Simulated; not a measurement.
# Y, PBE: a self-consistent calculation at fixed positions

Program: an electronic-structure code (development build), plane waves with its own PAW datasets. The cell is a known structure type with other elements put in, then strained and with its atoms displaced. It was generated, and needn't be a real material.

## Input

Lengths are in Å, energies in eV and positions fractional. Keys for the starting density, mixing and convergence are left out.

```yaml
crystal:
  lattice:
    - [-2.617808, 2.563583, 2.789164]
    - [2.532694, -2.604966, 2.745433]
    - [2.566763, 2.553921, -2.830547]
  atoms:
    - { symbol: "Y", position: [0.982645, 0.979982, 0.045981] }
kpoints:
  mp_grid: { grid: [5, 5, 5], shift: [0.5, 0.0, 0.5] }
magnetization:
  spin_polarized: false
scf:
  occupations: { method: gaussian, width: 0.047 }
  lower_state_search: "off"
hamiltonian:
  pseudopotentials: { kind: paw }
  xc: pbe
basis:
  ecutwfc: 420
```

## Result

- Free energy: -3846.8240 eV per cell, -3846.8240 eV per atom (its zero depends on the PAW datasets)
- Energy extrapolated to zero smearing: -3846.8211 eV per cell
- Valence electrons: 11
- k-points at the start of the run: 63
- Spin: not polarised

Electrons near each atom are the smooth valence density's integral over a sphere (radii in Å: Y 1.40). The spheres may overlap, only waves up to 11 Å⁻¹ are summed, and the values aren't ionic charges.

| Atom | Electrons |
|---|---|
| Y 1 | 8.53 |

Long-wave Fourier components of the smooth valence density, as its integral over the cell times exp(-iG·r), in electrons:

| h k l | d, Å | Re | Im |
|---|---|---|---|
| 1 0 -1 | 3.810 | 5.86 | 2.46 |
| 0 1 -1 | 3.787 | 5.77 | 2.54 |
| 1 0 0 | 3.726 | 6.18 | 0.68 |
| 0 1 0 | 3.689 | 6.12 | 0.78 |
| 1 -1 0 | 3.648 | 6.12 | -0.10 |
| 0 0 1 | 3.575 | 5.77 | -1.71 |
| 1 1 -1 | 2.766 | 4.15 | 2.39 |
| 1 -1 1 | 2.558 | 4.18 | -1.32 |
| 1 -1 -1 | 2.548 | 4.20 | 1.17 |
| 1 1 -2 | 2.224 | 2.45 | 2.59 |
| 2 0 -1 | 2.217 | 3.09 | 1.72 |
| 0 2 -1 | 2.192 | 2.98 | 1.79 |
| 1 1 0 | 2.152 | 3.27 | 0.78 |
| 2 -1 -1 | 2.140 | 3.09 | 1.24 |

This state isn't known to be the ground state.
